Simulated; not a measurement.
# Y2Ir4, a composed functional: a self-consistent calculation at fixed positions

Program: an electronic-structure code (development build), plane waves with its own PAW datasets. The cell is a slab in vacuum. It was generated, and needn't be a real material.

## Input

Lengths are in Å, energies in eV and positions fractional. Keys for the starting density, mixing and convergence are left out.

```yaml
crystal:
  lattice:
    - [5.350118, 0.0, 0.0]
    - [-2.09925, -11.732545, 0.0]
    - [0.0, 0.0, 18.11370215]
  atoms:
    - { symbol: "Y", position: [0.892495, 0.165046, 0.49490366] }
    - { symbol: "Y", position: [0.464959, 0.305633, 0.46925802] }
    - { symbol: Ir, position: [0.008713, 0.926255, 0.52556682] }
    - { symbol: Ir, position: [0.972576, 0.417034, 0.52658135] }
    - { symbol: Ir, position: [0.642492, 0.740956, 0.48562148] }
    - { symbol: Ir, position: [0.490652, 0.919113, 0.53074198] }
kpoints:
  mp_grid: { grid: [4, 2, 1], shift: [0.0, 0.0, 0.0] }
magnetization:
  spin_polarized: false
scf:
  occupations: { method: gaussian, width: 0.015 }
  lower_state_search: "off"
hamiltonian:
  pseudopotentials: { kind: paw }
  xc:
    exchange: { pbe: { weight: 1.0, kappa: 0.985, mu: 0.1781 } }
    correlation: pbesol
efield:
  axis: 3
  dipole_correction: true
  amplitude: 0.011
basis:
  ecutwfc: 420
```

## Result

- Free energy: -55207.0929 eV per cell, -9201.1822 eV per atom (its zero depends on the PAW datasets)
- Energy extrapolated to zero smearing: -55207.0909 eV per cell
- Valence electrons: 90
- k-points at the start of the run: 6
- Spin: not polarised

Electrons near each atom are the smooth valence density's integral over a sphere (radii in Å: Y 1.40, Ir 1.40). The spheres may overlap, only waves up to 11 Å⁻¹ are summed, and the values aren't ionic charges.

| Atom | Electrons |
|---|---|
| Y 1 | 8.79 |
| Y 2 | 8.77 |
| Ir 3 | 15.57 |
| Ir 4 | 15.57 |
| Ir 5 | 15.52 |
| Ir 6 | 15.60 |

Long-wave Fourier components of the smooth valence density, as its integral over the cell times exp(-iG·r), in electrons:

| h k l | d, Å | Re | Im |
|---|---|---|---|
| 0 0 1 | 18.114 | -87.3 | 4.89 |
| 0 1 0 | 11.732 | 15.6 | 5.24 |
| 0 1 1 | 9.847 | -17.0 | -1.99 |
| 0 1 -1 | 9.847 | -13.3 | -8.43 |
| 0 0 2 | 9.057 | 79.7 | -9.17 |
| 0 1 2 | 7.169 | 17.1 | -0.89 |
| 0 1 -2 | 7.169 | 10.4 | 11.1 |
| 0 0 3 | 6.038 | -68.7 | 12.4 |
| 0 2 0 | 5.866 | -1.29 | 33.5 |
| 0 2 1 | 5.581 | -4.15 | -25.8 |
| 0 2 -1 | 5.581 | 6.95 | -38.9 |
| 0 1 3 | 5.369 | -16.2 | 3.14 |
| 0 1 -3 | 5.369 | -7.44 | -12.9 |
| 1 0 0 | 5.266 | 3.85 | 15.2 |

This state isn't known to be the ground state.
